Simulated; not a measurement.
# O6Ba2YRu, PBE: a self-consistent calculation at fixed positions

Program: an electronic-structure code (development build), plane waves with its own PAW datasets. The cell matches entry 1529601 of the Crystallography Open Database, at 1.032 times its volume per atom.

## Input

Lengths are in Å, energies in eV and positions fractional. Keys for the starting density, mixing and convergence are left out.

```yaml
crystal:
  lattice:
    - [0.0, 4.212832, 4.212832]
    - [4.212832, 0.0, 4.212832]
    - [4.212832, 4.212832, 0.0]
  atoms:
    - { symbol: O, position: [0.7343, 0.2657, 0.2657] }
    - { symbol: O, position: [0.2657, 0.7343, 0.2657] }
    - { symbol: O, position: [0.2657, 0.7343, 0.7343] }
    - { symbol: O, position: [0.7343, 0.2657, 0.7343] }
    - { symbol: O, position: [0.2657, 0.2657, 0.7343] }
    - { symbol: O, position: [0.7343, 0.7343, 0.2657] }
    - { symbol: Ba, position: [0.25, 0.25, 0.25] }
    - { symbol: Ba, position: [0.75, 0.75, 0.75] }
    - { symbol: "Y", position: [0.0, 0.0, 0.0] }
    - { symbol: Ru, position: [0.5, 0.5, 0.5] }
kpoints:
  mp_grid: { grid: [4, 4, 4], shift: [0.0, 0.0, 0.0] }
magnetization:
  spin_polarized: false
scf:
  occupations: { method: fermi_dirac }
  lower_state_search: "off"
hamiltonian:
  pseudopotentials: { kind: paw }
  xc: pbe
basis:
  ecutwfc: 420
```

## Result

- Free energy: -25040.5506 eV per cell, -2504.0551 eV per atom (its zero depends on the PAW datasets)
- Energy extrapolated to zero smearing: -25040.4270 eV per cell
- Valence electrons: 83
- k-points at the start of the run: 8
- Spin: not polarised

Electrons near each atom are the smooth valence density's integral over a sphere (radii in Å: O 0.95, Ba 1.40, Y 1.40, Ru 1.40). The spheres may overlap, only waves up to 11 Å⁻¹ are summed, and the values aren't ionic charges.

| Atom | Electrons |
|---|---|
| O 1 | 5.66 |
| O 2 | 5.66 |
| O 3 | 5.66 |
| O 4 | 5.66 |
| O 5 | 5.66 |
| O 6 | 5.66 |
| Ba 7 | 7.36 |
| Ba 8 | 7.36 |
| Y 9 | 9.16 |
| Ru 10 | 15.75 |

Long-wave Fourier components of the smooth valence density, as its integral over the cell times exp(-iG·r), in electrons:

| h k l | d, Å | Re | Im |
|---|---|---|---|
| 0 0 1 | 4.865 | -8.06 | 0.00 |
| 0 1 0 | 4.865 | -8.06 | 0.00 |
| 1 0 0 | 4.865 | -8.06 | 0.00 |
| 1 1 1 | 4.865 | -8.06 | 0.00 |
| 0 1 1 | 4.213 | 18.8 | 0.00 |
| 1 0 1 | 4.213 | 18.8 | 0.00 |
| 1 1 0 | 4.213 | 18.8 | 0.00 |
| 0 1 -1 | 2.979 | 12.7 | 0.00 |
| 1 0 -1 | 2.979 | 12.7 | 0.00 |
| 1 1 2 | 2.979 | 12.7 | 0.00 |
| 1 2 1 | 2.979 | 12.7 | 0.00 |
| 1 -1 0 | 2.979 | 12.7 | 0.00 |
| 2 1 1 | 2.979 | 12.7 | 0.00 |
| 0 1 2 | 2.540 | -2.92 | 0.00 |

This state isn't known to be the ground state.
